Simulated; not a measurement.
# N, PBE: a self-consistent calculation at fixed positions

Program: an electronic-structure code (development build), plane waves with its own PAW datasets. The system is an isolated atom, molecule or cluster in a periodic box.

## Input

Lengths are in Å, energies in eV and positions fractional. Keys for the starting density, mixing and convergence are left out.

```yaml
crystal:
  lattice:
    - [8.642222, 0.0, 0.0]
    - [0.0, 9.036359, 0.0]
    - [0.0, 0.0, 9.629194]
  atoms:
    - { symbol: "N", position: [0.368929, 0.617464, 0.234066] }
kpoints:
  mp_grid: { grid: [1, 1, 1], shift: [0.0, 0.0, 0.0] }
magnetization:
  spin_polarized: false
scf:
  occupations: { method: fermi_dirac }
  lower_state_search: "off"
hamiltonian:
  pseudopotentials: { kind: paw }
  xc: pbe
basis:
  ecutwfc: 420
```

## Result

- Free energy: -376.0253 eV per cell, -376.0253 eV per atom (its zero depends on the PAW datasets)
- Energy extrapolated to zero smearing: -375.8174 eV per cell
- Valence electrons: 5
- k-points at the start of the run: 1
- Spin: not polarised

Electrons near each atom are the smooth valence density's integral over a sphere (radii in Å: N 1.02). The spheres may overlap, only waves up to 11 Å⁻¹ are summed, and the values aren't ionic charges.

| Atom | Electrons |
|---|---|
| N 1 | 3.99 |

Long-wave Fourier components of the smooth valence density, as its integral over the cell times exp(-iG·r), in electrons:

| h k l | d, Å | Re | Im |
|---|---|---|---|
| 0 0 1 | 9.629 | 0.47 | -4.73 |
| 0 1 0 | 9.036 | -3.49 | 3.18 |
| 1 0 0 | 8.642 | -3.19 | -3.44 |
| 0 1 1 | 6.589 | 2.67 | 3.61 |
| 0 1 -1 | 6.589 | -3.34 | -3.01 |
| 1 0 1 | 6.432 | -3.57 | 2.70 |
| 1 0 -1 | 6.432 | 2.96 | -3.35 |
| 1 1 0 | 6.246 | 4.42 | 0.38 |
| 1 -1 0 | 6.246 | 0.04 | 4.44 |
| 1 1 1 | 5.240 | 0.78 | -4.16 |
| 1 1 -1 | 5.240 | 0.06 | 4.23 |
| 1 -1 1 | 5.240 | 4.22 | 0.38 |
| 1 -1 -1 | 5.240 | -4.21 | 0.46 |
| 0 0 2 | 4.815 | -4.03 | -0.82 |

This state isn't known to be the ground state.
